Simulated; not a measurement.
# PbTiO3, PBE: a self-consistent calculation at fixed positions

Program: an electronic-structure code (development build), plane waves with its own PAW datasets. The cell is strained, with displaced atoms. It was generated, and needn't be a real material.

## Input

Lengths are in Å, energies in eV and positions fractional. Keys for the starting density, mixing and convergence are left out.

```yaml
crystal:
  lattice:
    - [3.817031, -0.000529, 0.000449]
    - [-0.000529, 3.810891, -0.001253]
    - [0.000478, -0.001334, 4.060811]
  atoms:
    - { symbol: Pb, position: [0.035956, 0.002366, 0.014894] }
    - { symbol: Ti, position: [0.468914, 0.499043, 0.52736] }
    - { symbol: O, position: [0.487712, 0.528854, 0.101152] }
    - { symbol: O, position: [0.50068, 0.999274, 0.636014] }
    - { symbol: O, position: [0.025484, 0.472697, 0.653864] }
kpoints:
  mp_grid: { grid: [5, 5, 5], shift: [0.5, 0.5, 0.5] }
magnetization:
  spin_polarized: false
scf:
  occupations: { method: fermi_dirac }
  lower_state_search: "off"
hamiltonian:
  pseudopotentials: { kind: paw }
  xc: pbe
basis:
  ecutwfc: 420
```

## Result

- Free energy: -16111.6813 eV per cell, -3222.3363 eV per atom (its zero depends on the PAW datasets)
- Energy extrapolated to zero smearing: -16111.6813 eV per cell
- Valence electrons: 44
- k-points at the start of the run: 63
- Spin: not polarised

Electrons near each atom are the smooth valence density's integral over a sphere (radii in Å: Pb 1.40, Ti 1.40, O 0.95). The spheres may overlap, only waves up to 11 Å⁻¹ are summed, and the values aren't ionic charges.

| Atom | Electrons |
|---|---|
| Pb 1 | 11.96 |
| Ti 2 | 12.51 |
| O 3 | 5.75 |
| O 4 | 5.75 |
| O 5 | 5.78 |

Long-wave Fourier components of the smooth valence density, as the integral over the cell of the density times exp(-iG·r), in electrons:

| h k l | d, Å | Re | Im |
|---|---|---|---|
| 0 0 1 | 4.061 | -1.28 | 5.63 |
| 1 0 0 | 3.817 | -4.48 | -4.87 |
| 0 1 0 | 3.811 | -4.17 | -0.11 |
| 1 0 1 | 2.782 | 10.7 | 0.90 |
| 1 0 -1 | 2.781 | 9.77 | -1.07 |
| 0 1 -1 | 2.780 | 8.69 | 0.54 |
| 0 1 1 | 2.778 | 10.8 | 1.39 |
| 1 -1 0 | 2.697 | 8.90 | 2.37 |
| 1 1 0 | 2.696 | 8.71 | -0.70 |
| 1 -1 1 | 2.247 | 5.94 | -9.13 |
| 1 1 -1 | 2.247 | 7.36 | 4.67 |
| 1 -1 -1 | 2.246 | 7.39 | 4.97 |
| 1 1 1 | 2.246 | 6.33 | -9.86 |
| 0 0 2 | 2.030 | 8.26 | -11.5 |

This state isn't known to be the ground state.
